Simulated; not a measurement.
# Ge2Ag2Nb, a composed functional: a self-consistent calculation at fixed positions

Program: an electronic-structure code (development build), plane waves with its own PAW datasets. The cell is a known structure type with other elements put in, at an estimated volume. It was generated, and needn't be a real material.

## Input

Lengths are in Å, energies in eV and positions fractional. Keys for the starting density, mixing and convergence are left out.

```yaml
crystal:
  lattice:
    - [0.0, 4.298274, 0.0]
    - [4.298274, 0.0, 0.0]
    - [2.149137, 2.149137, -5.016217]
  atoms:
    - { symbol: Ge, position: [0.38, 0.38, 0.24] }
    - { symbol: Ge, position: [0.62, 0.62, 0.76] }
    - { symbol: Ag, position: [0.75, 0.25, 0.5] }
    - { symbol: Ag, position: [0.25, 0.75, 0.5] }
    - { symbol: Nb, position: [0.0, 0.0, 0.0] }
kpoints:
  mp_grid: { grid: [5, 5, 4], shift: [0.0, 0.0, 0.0] }
magnetization:
  spin_polarized: false
scf:
  occupations: { method: fermi_dirac }
  lower_state_search: "off"
hamiltonian:
  pseudopotentials: { kind: paw }
  xc: { exchange: { rpw86: 0.38, rpbe: 0.62 }, correlation: vwn5 }
basis:
  ecutwfc: 420
```

## Result

- Free energy: -28640.6670 eV per cell, -5728.1334 eV per atom (its zero depends on the PAW datasets)
- Energy extrapolated to zero smearing: -28640.5914 eV per cell
- Valence electrons: 79
- k-points at the start of the run: 33
- Spin: not polarised

Electrons near each atom are the smooth valence density's integral over a sphere (radii in Å: Ge 1.40, Ag 1.40, Nb 1.40). The spheres may overlap, only waves up to 11 Å⁻¹ are summed, and the values aren't ionic charges.

| Atom | Electrons |
|---|---|
| Ge 1 | 13.24 |
| Ge 2 | 13.24 |
| Ag 3 | 18.42 |
| Ag 4 | 18.42 |
| Nb 5 | 10.99 |

Long-wave Fourier components of the smooth valence density, as its integral over the cell times exp(-iG·r), in electrons:

| h k l | d, Å | Re | Im |
|---|---|---|---|
| 0 0 1 | 5.016 | -20.9 | 0.00 |
| 0 1 0 | 3.951 | -7.49 | 0.00 |
| 0 1 1 | 3.951 | -7.49 | 0.00 |
| 1 0 0 | 3.951 | -7.49 | 0.00 |
| 1 0 1 | 3.951 | -7.49 | 0.00 |
| 1 1 1 | 3.039 | 0.87 | 0.00 |
| 1 -1 0 | 3.039 | 0.87 | 0.00 |
| 0 1 2 | 2.639 | 17.2 | 0.00 |
| 0 1 -1 | 2.639 | 17.2 | 0.00 |
| 1 0 2 | 2.639 | 17.2 | 0.00 |
| 1 0 -1 | 2.639 | 17.2 | 0.00 |
| 1 1 0 | 2.599 | 29.3 | 0.00 |
| 1 -1 1 | 2.599 | 29.3 | 0.00 |
| 1 -1 -1 | 2.599 | 29.3 | 0.00 |

This state isn't known to be the ground state.
